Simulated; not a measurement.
# Cl8Eu4, a composed functional +U: a self-consistent calculation at fixed positions

Program: an electronic-structure code (development build), plane waves with its own PAW datasets. The cell is a known structure type with other elements put in, at an estimated volume. It was generated, and needn't be a real material.

## Input

Lengths are in Å, energies in eV and positions fractional. Keys for the starting density, mixing and convergence are left out.

```yaml
crystal:
  lattice:
    - [9.207369, 0.0, 0.0]
    - [0.0, 7.728507, 0.0]
    - [0.0, 0.0, 4.606239]
  atoms:
    - { symbol: Cl, position: [0.832, 0.0245, 0.25] }
    - { symbol: Cl, position: [0.168, 0.9755, 0.75] }
    - { symbol: Cl, position: [0.332, 0.4755, 0.75] }
    - { symbol: Cl, position: [0.668, 0.5245, 0.25] }
    - { symbol: Cl, position: [0.4288, 0.1439, 0.25] }
    - { symbol: Cl, position: [0.5712, 0.8561, 0.75] }
    - { symbol: Cl, position: [0.9288, 0.3561, 0.75] }
    - { symbol: Cl, position: [0.0712, 0.6439, 0.25] }
    - { symbol: Eu, position: [0.11607, 0.24978, 0.25] }
    - { symbol: Eu, position: [0.88393, 0.75022, 0.75] }
    - { symbol: Eu, position: [0.61607, 0.25022, 0.75] }
    - { symbol: Eu, position: [0.38393, 0.74978, 0.25] }
kpoints:
  mp_grid: { grid: [2, 3, 4], shift: [0.5, 0.0, 0.0] }
magnetization:
  spin_polarized: false
scf:
  occupations: { method: fermi_dirac }
hamiltonian:
  pseudopotentials: { kind: paw }
  xc: { exchange: b88, correlation: none }
  hubbard:
    projectors: all-electron-ortho-atomic
    sites: [{ species: Eu, l: f, u_eff: 5.33 }]
basis:
  ecutwfc: 420
```

## Result

- Free energy: -43305.7361 eV per cell, -3608.8113 eV per atom (its zero depends on the PAW datasets)
- Energy extrapolated to zero smearing: -43305.4495 eV per cell
- Valence electrons: 124
- k-points at the start of the run: 12 (the crystal's symmetry wasn't imposed)
- Spin: not polarised

Electrons near each atom are the smooth valence density's integral over a sphere (radii in Å: Cl 1.28, Eu 1.40). The spheres may overlap, only waves up to 11 Å⁻¹ are summed, and the values aren't ionic charges.

| Atom | Electrons |
|---|---|
| Cl 1 | 6.21 |
| Cl 2 | 6.21 |
| Cl 3 | 6.21 |
| Cl 4 | 6.21 |
| Cl 5 | 6.26 |
| Cl 6 | 6.26 |
| Cl 7 | 6.26 |
| Cl 8 | 6.26 |
| Eu 9 | 14.71 |
| Eu 10 | 14.71 |
| Eu 11 | 14.71 |
| Eu 12 | 14.71 |

Eigenvalues of the Hubbard occupation matrices (for one spin):

- Eu 9 4f: 0.00 0.00 0.00 0.48 1.00 1.00 1.00
- Eu 10 4f: 0.00 0.00 0.00 0.48 1.00 1.00 1.00
- Eu 11 4f: 0.00 0.00 0.00 0.48 1.00 1.00 1.00
- Eu 12 4f: 0.00 0.00 0.00 0.48 1.00 1.00 1.00

Long-wave Fourier components of the smooth valence density, as its integral over the cell times exp(-iG·r), in electrons:

| h k l | d, Å | Re | Im |
|---|---|---|---|
| 1 1 0 | 5.920 | -1.63 | 0.00 |
| 1 -1 0 | 5.920 | -1.63 | 0.00 |
| 2 0 0 | 4.604 | 8.19 | 0.00 |
| 1 0 1 | 4.120 | -23.5 | 0.00 |
| 1 0 -1 | 4.120 | 23.5 | 0.00 |
| 2 1 0 | 3.955 | -32.7 | 0.00 |
| 2 -1 0 | 3.955 | 32.7 | 0.00 |
| 0 2 0 | 3.864 | -33.2 | 0.00 |
| 1 1 1 | 3.635 | -22.2 | 0.00 |
| 1 1 -1 | 3.635 | 22.2 | 0.00 |
| 1 -1 1 | 3.635 | 22.2 | 0.00 |
| 1 -1 -1 | 3.635 | -22.2 | 0.00 |
| 1 2 0 | 3.563 | -2.89 | 0.00 |
| 1 -2 0 | 3.563 | 2.89 | 0.00 |

This state isn't known to be the ground state.
